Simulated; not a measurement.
# Yb4Bi2, a composed functional: a self-consistent calculation at fixed positions

Program: an electronic-structure code (development build), plane waves with its own PAW datasets. The cell is a known structure type with other elements put in, then strained and with its atoms displaced. It was generated, and needn't be a real material.

## Input

Lengths are in Å, energies in eV and positions fractional. Keys for the starting density, mixing and convergence are left out.

```yaml
crystal:
  lattice:
    - [0.004073, 4.652497, -0.047738]
    - [4.72553, 0.004073, 0.034188]
    - [2.304901, 2.411928, -8.113816]
  atoms:
    - { symbol: Yb, position: [0.487036, 0.027274, 0.990198] }
    - { symbol: Yb, position: [1.1e-05, 0.487454, 0.007624] }
    - { symbol: Yb, position: [0.326952, 0.330169, 0.328479] }
    - { symbol: Yb, position: [0.674976, 0.663043, 0.666815] }
    - { symbol: Bi, position: [0.127979, 0.13826, 0.716972] }
    - { symbol: Bi, position: [0.853141, 0.853166, 0.276035] }
kpoints:
  mp_grid: { grid: [4, 4, 3], shift: [0.0, 0.0, 0.5] }
magnetization:
  spin_polarized: false
scf:
  occupations: { method: fermi_dirac }
  lower_state_search: "off"
hamiltonian:
  pseudopotentials: { kind: paw }
  xc: { exchange: slater, correlation: vwn5 }
basis:
  ecutwfc: 420
```

## Result

- Free energy: -78423.8448 eV per cell, -13070.6408 eV per atom (its zero depends on the PAW datasets)
- Energy extrapolated to zero smearing: -78423.6995 eV per cell
- Valence electrons: 126
- k-points at the start of the run: 26
- Spin: not polarised

Electrons near each atom are the smooth valence density's integral over a sphere (radii in Å: Yb 1.40, Bi 1.40). The spheres may overlap, only waves up to 11 Å⁻¹ are summed, and the values aren't ionic charges.

| Atom | Electrons |
|---|---|
| Yb 1 | 22.14 |
| Yb 2 | 22.13 |
| Yb 3 | 22.03 |
| Yb 4 | 22.02 |
| Bi 5 | 13.06 |
| Bi 6 | 13.07 |

Long-wave Fourier components of the smooth valence density, as its integral over the cell times exp(-iG·r), in electrons:

| h k l | d, Å | Re | Im |
|---|---|---|---|
| 0 0 1 | 8.105 | 18.1 | -0.12 |
| 0 1 0 | 4.554 | -6.25 | -5.02 |
| 0 1 1 | 4.519 | -5.99 | -2.81 |
| 1 0 1 | 4.496 | -7.89 | -2.84 |
| 1 0 0 | 4.447 | -3.84 | -0.65 |
| 0 0 2 | 4.053 | -1.46 | -0.93 |
| 0 1 -1 | 3.583 | 18.9 | -6.30 |
| 1 0 2 | 3.562 | 19.6 | -6.27 |
| 0 1 2 | 3.531 | 19.5 | 0.12 |
| 1 0 -1 | 3.490 | 19.5 | -0.85 |
| 1 1 1 | 3.318 | 17.6 | 2.90 |
| 1 -1 0 | 3.312 | 18.2 | -3.35 |
| 1 -1 1 | 3.093 | -50.8 | -3.06 |
| 1 1 2 | 3.076 | -50.6 | -1.31 |

This state isn't known to be the ground state.
